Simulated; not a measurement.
# FeS, r2SCAN +U: a self-consistent calculation at fixed positions

Program: an electronic-structure code (development build), plane waves with its own PAW datasets. The cell is a known structure type with other elements put in, at an estimated volume. It was generated, and needn't be a real material.

## Input

Lengths are in Å, energies in eV and positions fractional. Keys for the starting density, mixing and convergence are left out.

```yaml
crystal:
  lattice:
    - [0.0, 2.60811045, 2.60811045]
    - [2.60811045, 0.0, 2.60811045]
    - [2.60811045, 2.60811045, 0.0]
  atoms:
    - { symbol: Fe, position: [0.0, 0.0, 0.0], spin: 4.0 }
    - { symbol: S, position: [0.5, 0.5, 0.5] }
kpoints:
  mp_grid: { grid: [6, 6, 6], shift: [0.0, 0.0, 0.0] }
magnetization:
  spin_polarized: true
scf:
  occupations: { method: fermi_dirac, width: 0.0251 }
hamiltonian:
  pseudopotentials: { kind: paw }
  xc: r2scan
  hubbard:
    projectors: all-electron-ortho-atomic
    sites: [{ species: Fe, l: d, u_eff: 1.72 }]
basis:
  ecutwfc: 500
```

## Result

- Free energy: -5391.8828 eV per cell, -2695.9414 eV per atom (its zero depends on the PAW datasets)
- Energy extrapolated to zero smearing: -5391.8828 eV per cell
- Valence electrons: 22
- k-points at the start of the run: 112 (the crystal's symmetry wasn't imposed)
- Spin: collinear
- Total spin moment of the cell: about 4.0 μB

Electrons near each atom are the smooth valence density's integral over a sphere (radii in Å: Fe 1.40, S 1.32). The spheres may overlap, only waves up to 11 Å⁻¹ are summed, and the values aren't ionic charges. The spin moments are the program's own, from other spheres that don't overlap.

| Atom | Electrons | Spin moment, μB |
|---|---|---|
| Fe 1 | 14.93 | 3.64 |
| S 2 | 5.43 | 0.18 |

Eigenvalues of the Hubbard occupation matrices (spin up; spin down):

- Fe 1 3d: 0.99 0.99 1.00 1.00 1.00; 0.03 0.04 0.12 0.15 0.98

Long-wave Fourier components of the smooth valence density, as the integral over the cell of the density times exp(-iG·r), in electrons:

| h k l | d, Å | Re | Im |
|---|---|---|---|
| 0 0 1 | 3.012 | 8.58 | 0.00 |
| 0 1 0 | 3.012 | 8.66 | 0.00 |
| 1 0 0 | 3.012 | 8.58 | 0.00 |
| 1 1 1 | 3.012 | 8.66 | 0.00 |
| 0 1 1 | 2.608 | 12.4 | 0.00 |
| 1 0 1 | 2.608 | 12.3 | 0.00 |
| 1 1 0 | 2.608 | 12.4 | 0.00 |
| 0 1 -1 | 1.844 | 8.28 | 0.00 |
| 1 0 -1 | 1.844 | 8.12 | 0.00 |
| 1 1 2 | 1.844 | 8.28 | 0.00 |
| 1 2 1 | 1.844 | 8.49 | 0.00 |
| 1 -1 0 | 1.844 | 8.28 | 0.00 |
| 2 1 1 | 1.844 | 8.28 | 0.00 |
| 0 1 2 | 1.573 | 6.39 | 0.00 |

This state isn't known to be the ground state.
